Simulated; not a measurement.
# Al4Ti2, BLYP: a self-consistent calculation at fixed positions

Program: an electronic-structure code (development build), plane waves with its own PAW datasets. The cell matches entry 1528043 of the Crystallography Open Database, at 0.983 times its volume per atom.

## Input

Lengths are in Å, energies in eV and positions fractional. Keys for the starting density, mixing and convergence are left out.

```yaml
crystal:
  lattice:
    - [0.0, 3.936632, 0.0]
    - [6.012881, -1.968316, 0.0]
    - [0.0, 0.0, -4.008621]
  atoms:
    - { symbol: Al, position: [0.0, 0.0, 0.0] }
    - { symbol: Al, position: [0.176, 0.352, 0.5] }
    - { symbol: Al, position: [0.824, 0.648, 0.5] }
    - { symbol: Ti, position: [0.351, 0.702, 0.0] }
    - { symbol: Ti, position: [0.649, 0.298, 0.0] }
    - { symbol: Al, position: [0.5, 0.0, 0.5] }
kpoints:
  mp_grid: { grid: [5, 3, 5], shift: [0.0, 0.5, 0.0] }
magnetization:
  spin_polarized: false
scf:
  occupations: { method: fermi_dirac }
  lower_state_search: "off"
hamiltonian:
  pseudopotentials: { kind: paw }
  xc: blyp
basis:
  ecutwfc: 420
```

## Result

- Free energy: -7176.2388 eV per cell, -1196.0398 eV per atom (its zero depends on the PAW datasets)
- Energy extrapolated to zero smearing: -7176.1851 eV per cell
- Valence electrons: 36
- k-points at the start of the run: 24
- Spin: not polarised

Electrons near each atom are the smooth valence density's integral over a sphere (radii in Å: Al 1.40, Ti 1.40). The spheres may overlap, only waves up to 11 Å⁻¹ are summed, and the values aren't ionic charges.

| Atom | Electrons |
|---|---|
| Al 1 | 2.39 |
| Al 2 | 2.30 |
| Al 3 | 2.30 |
| Ti 4 | 11.02 |
| Ti 5 | 11.02 |
| Al 6 | 2.38 |

Long-wave Fourier components of the smooth valence density, as its integral over the cell times exp(-iG·r), in electrons:

| h k l | d, Å | Re | Im |
|---|---|---|---|
| 0 1 0 | 6.013 | -4.56 | 0.00 |
| 0 0 1 | 4.009 | 15.4 | 0.00 |
| 1 0 0 | 3.741 | -9.24 | 0.00 |
| 1 -1 0 | 3.741 | -9.24 | 0.00 |
| 0 1 1 | 3.335 | -3.71 | 0.00 |
| 0 1 -1 | 3.335 | -3.71 | 0.00 |
| 0 2 0 | 3.006 | -11.3 | 0.00 |
| 1 1 0 | 2.809 | 12.2 | 0.00 |
| 1 -2 0 | 2.809 | 12.2 | 0.00 |
| 1 0 1 | 2.735 | -7.61 | 0.00 |
| 1 0 -1 | 2.735 | -7.61 | 0.00 |
| 1 -1 1 | 2.735 | -7.61 | 0.00 |
| 1 -1 -1 | 2.735 | -7.61 | 0.00 |
| 0 2 1 | 2.405 | -9.70 | 0.00 |

This state isn't known to be the ground state.
